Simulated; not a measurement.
# Gd2S4, r2SCAN +U: a self-consistent calculation at fixed positions

Program: an electronic-structure code (development build), plane waves with its own PAW datasets. The cell is a slab in vacuum. It was generated, and needn't be a real material. It carries a charge of +1 e.

## Input

Lengths are in Å, energies in eV and positions fractional. Keys for the starting density, mixing and convergence are left out.

```yaml
crystal:
  lattice:
    - [5.564163, 0.0, 0.0]
    - [2.827784, 4.89292, 0.0]
    - [0.0, 0.0, 15.538328]
  atoms:
    - { symbol: Gd, position: [0.170757, 0.158079, 0.170208], spin: 7.0 }
    - { symbol: Gd, position: [0.521896, 0.513447, 0.224848], spin: 7.0 }
    - { symbol: S, position: [0.700582, 0.708044, 0.038914] }
    - { symbol: S, position: [0.153109, 0.709156, 0.061403] }
    - { symbol: S, position: [0.87422, 0.798129, 0.196133] }
    - { symbol: S, position: [0.676997, 0.198306, 0.039043] }
kpoints:
  mp_grid: { grid: [4, 4, 1], shift: [0.5, 0.5, 0.0] }
magnetization:
  spin_polarized: true
scf:
  occupations: { method: fermi_dirac }
  lower_state_search: "off"
hamiltonian:
  pseudopotentials: { kind: paw }
  xc: r2scan
  hubbard:
    projectors: all-electron-ortho-atomic
    sites: [{ species: Gd, l: f, u_eff: 6.63 }]
total_charge: 1
basis:
  ecutwfc: 500
```

## Result

- Free energy: -22313.6090 eV per cell, -3718.9348 eV per atom (its zero depends on the PAW datasets)
- Energy extrapolated to zero smearing: -22313.5432 eV per cell
- Valence electrons: 59
- k-points at the start of the run: 8
- Spin: collinear
- Total spin moment of the cell: about 14.7 μB

Electrons near each atom are the smooth valence density's integral over a sphere (radii in Å: Gd 1.40, S 1.32). The spheres may overlap, only waves up to 11 Å⁻¹ are summed, and the values aren't ionic charges. The spin moments are the program's own, from other spheres that don't overlap.

| Atom | Electrons | Spin moment, μB |
|---|---|---|
| Gd 1 | 15.55 | 7.52 |
| Gd 2 | 15.59 | 7.57 |
| S 3 | 4.91 | -0.40 |
| S 4 | 5.01 | -0.20 |
| S 5 | 5.14 | -0.34 |
| S 6 | 4.90 | -0.17 |

Long-wave Fourier components of the smooth valence density, as the integral over the cell of the density times exp(-iG·r), in electrons:

| h k l | d, Å | Re | Im |
|---|---|---|---|
| 0 0 1 | 15.538 | 29.6 | -42.5 |
| 0 0 2 | 7.769 | -15.1 | -30.8 |
| 0 0 3 | 5.179 | -16.9 | 5.99 |
| 0 1 0 | 4.893 | -5.71 | -1.94 |
| 1 1 0 | 4.856 | 7.14 | -7.43 |
| 1 0 0 | 4.817 | -4.73 | -2.66 |
| 0 1 1 | 4.667 | -2.34 | 5.72 |
| 0 1 -1 | 4.667 | 4.35 | -6.17 |
| 1 1 1 | 4.635 | -8.08 | -7.93 |
| 1 1 -1 | 4.635 | 8.97 | 4.97 |
| 1 0 1 | 4.601 | -4.08 | 4.43 |
| 1 0 -1 | 4.601 | 6.10 | -4.70 |
| 0 1 2 | 4.140 | 3.09 | 2.44 |
| 0 1 -2 | 4.140 | 10.8 | 6.29 |

This state isn't known to be the ground state.
